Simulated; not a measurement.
# ReC3, PBE: a self-consistent calculation at fixed positions

Program: an electronic-structure code (development build), plane waves with its own PAW datasets. The cell is a known structure type with other elements put in, then strained and with its atoms displaced. It was generated, and needn't be a real material.

## Input

Lengths are in Å, energies in eV and positions fractional. Keys for the starting density, mixing and convergence are left out.

```yaml
crystal:
  lattice:
    - [3.672082, -0.000476, 0.023609]
    - [-0.000476, 3.700754, 0.000182]
    - [0.023609, 0.000182, 3.699605]
  atoms:
    - { symbol: Re, position: [0.989947, 0.985966, 0.009247] }
    - { symbol: C, position: [0.515313, 0.994566, 0.000427] }
    - { symbol: C, position: [0.999149, 0.495564, 0.99577] }
    - { symbol: C, position: [0.993971, 0.003404, 0.499478] }
kpoints:
  mp_grid: { grid: [5, 5, 5], shift: [0.0, 0.0, 0.5] }
magnetization:
  spin_polarized: false
scf:
  occupations: { method: fermi_dirac }
  lower_state_search: "off"
hamiltonian:
  pseudopotentials: { kind: paw }
  xc: pbe
basis:
  ecutwfc: 420
```

## Result

- Free energy: -11609.6521 eV per cell, -2902.4130 eV per atom (its zero depends on the PAW datasets)
- Energy extrapolated to zero smearing: -11609.6178 eV per cell
- Valence electrons: 27
- k-points at the start of the run: 63
- Spin: not polarised

Electrons near each atom are the smooth valence density's integral over a sphere (radii in Å: Re 1.40, C 1.06). The spheres may overlap, only waves up to 11 Å⁻¹ are summed, and the values aren't ionic charges.

| Atom | Electrons |
|---|---|
| Re 1 | 15.98 |
| C 2 | 4.04 |
| C 3 | 3.96 |
| C 4 | 3.97 |

Long-wave Fourier components of the smooth valence density, as its integral over the cell times exp(-iG·r), in electrons:

| h k l | d, Å | Re | Im |
|---|---|---|---|
| 0 1 0 | 3.701 | 12.7 | 0.86 |
| 0 0 1 | 3.699 | 12.7 | -0.55 |
| 1 0 0 | 3.672 | 12.6 | 1.03 |
| 1 0 1 | 2.623 | 5.18 | 0.24 |
| 0 1 1 | 2.616 | 5.15 | 0.20 |
| 0 1 -1 | 2.616 | 5.08 | 1.16 |
| 1 -1 0 | 2.607 | 5.13 | 0.25 |
| 1 1 0 | 2.606 | 5.04 | 1.20 |
| 1 0 -1 | 2.590 | 5.03 | 0.97 |
| 1 -1 1 | 2.140 | 1.08 | -0.31 |
| 1 1 1 | 2.140 | 1.06 | 0.50 |
| 1 -1 -1 | 2.122 | 1.08 | 0.37 |
| 1 1 -1 | 2.121 | 0.95 | 1.16 |
| 0 2 0 | 1.850 | 6.76 | 0.71 |

This state isn't known to be the ground state.
